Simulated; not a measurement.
# SrHfO3, HSE06 with spin-orbit coupling: a self-consistent calculation at fixed positions

Program: an electronic-structure code (development build), plane waves with its own PAW datasets. The cell is strained, with displaced atoms. It was generated, and needn't be a real material.

## Input

Lengths are in Å, energies in eV and positions fractional. Keys for the starting density, mixing and convergence are left out.

```yaml
crystal:
  lattice:
    - [3.914191, 0.108024, 0.037992]
    - [0.108024, 4.083022, 0.024798]
    - [0.037992, 0.024798, 3.931393]
  atoms:
    - { symbol: Sr, position: [0.975052, 0.009394, 0.970317] }
    - { symbol: Hf, position: [0.521447, 0.473845, 0.512075] }
    - { symbol: O, position: [0.501021, 0.503583, 0.975243] }
    - { symbol: O, position: [0.000436, 0.487014, 0.486773] }
    - { symbol: O, position: [0.510814, 0.989699, 0.469241] }
kpoints:
  mp_grid: { grid: [3, 3, 3], shift: [0, 0, 0] }
magnetization:
  noncollinear: true
  spin_orbit: true
scf:
  occupations: { method: fermi_dirac }
hamiltonian:
  pseudopotentials: { kind: paw_fr }
  xc: hse06
basis:
  ecutwfc: 420
```

## Result

The hybrid ran on the mesh above. Its free energy and density were then corrected to a 5×5×5 mesh, by adding the change that a PBE run showed between the two meshes.

- Free energy: -20979.4950 eV per cell, -4195.8990 eV per atom (its zero depends on the PAW datasets)
- Valence electrons: 54
- k-points at the start of the run: 14
- Spin: spinor wavefunctions, with every site's spin moment under 0.01 μB

Electrons near each atom are the smooth valence density's integral over a sphere (radii in Å: Sr 1.40, Hf 1.40, O 0.95). The spheres may overlap, only waves up to 11 Å⁻¹ are summed, and the values aren't ionic charges.

| Atom | Electrons |
|---|---|
| Sr 1 | 8.04 |
| Hf 2 | 25.28 |
| O 3 | 5.93 |
| O 4 | 5.92 |
| O 5 | 5.83 |

Long-wave Fourier components of the smooth valence density, as its integral over the cell times exp(-iG·r), in electrons:

| h k l | d, Å | Re | Im |
|---|---|---|---|
| 0 1 0 | 4.078 | -19.2 | -3.68 |
| 0 0 1 | 3.931 | -19.2 | 2.02 |
| 1 0 0 | 3.909 | -19.1 | 4.02 |
| 1 1 0 | 2.901 | 16.9 | 0.47 |
| 0 1 1 | 2.847 | 16.7 | 1.04 |
| 0 1 -1 | 2.814 | 16.1 | 4.29 |
| 1 0 1 | 2.798 | 15.9 | -2.52 |
| 1 -1 0 | 2.749 | 15.5 | -2.95 |
| 1 0 -1 | 2.746 | 16.1 | -1.14 |
| 1 1 1 | 2.360 | -0.13 | 3.40 |
| 1 1 -1 | 2.310 | -0.06 | -3.20 |
| 1 -1 1 | 2.259 | 0.55 | 7.12 |
| 1 -1 -1 | 2.247 | -0.07 | 0.92 |
| 0 2 0 | 2.039 | 23.7 | 4.54 |

This state isn't known to be the ground state.
